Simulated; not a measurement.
# CoCr, PBE: a self-consistent calculation at fixed positions

Program: an electronic-structure code (development build), plane waves with its own PAW datasets. The cell is a known structure type with other elements put in, at an estimated volume, with no exact symmetry. It was generated, and needn't be a real material.

## Input

Lengths are in Å, energies in eV and positions fractional. Keys for the starting density, mixing and convergence are left out.

```yaml
crystal:
  lattice:
    - [2.42855668, -0.06797261, 0.05547132]
    - [-1.23586385, 2.20246245, -0.01681474]
    - [-0.18113167, -0.12544109, 4.29047741]
  atoms:
    - { symbol: Co, position: [0.334078285, 0.690676144, 0.253244231], spin: 2.75, spin_axis: [0.0, 0.0, 1.0] }
    - { symbol: Cr, position: [0.682959479, 0.321777794, 0.751758045], spin: 2.75, spin_axis: [1.0, 0.0, 0.0] }
kpoints:
  mp_grid: { grid: [8, 8, 4], shift: [0.0, 0.5, 0.0] }
magnetization:
  noncollinear: true
  spin_orbit: false
scf:
  occupations: { method: fermi_dirac, width: 0.0418 }
hamiltonian:
  pseudopotentials: { kind: paw }
  xc: pbe
basis:
  ecutwfc: 420
```

## Result

The moments were held by a constraint that the input above leaves out: spin_locking {"lock_directions": true}.

- Free energy: -8503.5365 eV per cell, -4251.7682 eV per atom (its zero depends on the PAW datasets)
- Energy extrapolated to zero smearing: -8503.5285 eV per cell
- Valence electrons: 31
- k-points at the start of the run: 128
- Spin: spinor wavefunctions, with every site's spin moment under 0.01 μB

Electrons near each atom are the smooth valence density's integral over a sphere (radii in Å: Co 1.39, Cr 1.40). The spheres may overlap, only waves up to 11 Å⁻¹ are summed, and the values aren't ionic charges.

| Atom | Electrons |
|---|---|
| Co 1 | 17.13 |
| Cr 2 | 14.00 |

Long-wave Fourier components of the smooth valence density, as its integral over the cell times exp(-iG·r), in electrons:

| h k l | d, Å | Re | Im |
|---|---|---|---|
| 0 0 1 | 4.294 | -0.17 | -3.18 |
| 0 1 0 | 2.166 | -6.79 | 3.10 |
| 1 -1 0 | 2.154 | -10.8 | 2.54 |
| 0 0 2 | 2.147 | -17.2 | 0.57 |
| 1 0 0 | 2.084 | -7.74 | -2.31 |
| 0 1 -1 | 1.954 | -14.4 | -0.86 |
| 1 -1 -1 | 1.929 | -11.9 | -1.89 |
| 1 -1 1 | 1.921 | 12.0 | 1.49 |
| 0 1 1 | 1.915 | 14.1 | 0.39 |
| 1 0 -1 | 1.896 | 13.5 | -1.84 |
| 1 0 1 | 1.855 | -13.0 | 2.25 |
| 0 1 -2 | 1.544 | 4.89 | -2.42 |
| 1 -1 -2 | 1.524 | 7.55 | -1.87 |
| 1 0 -2 | 1.517 | 5.31 | 2.21 |
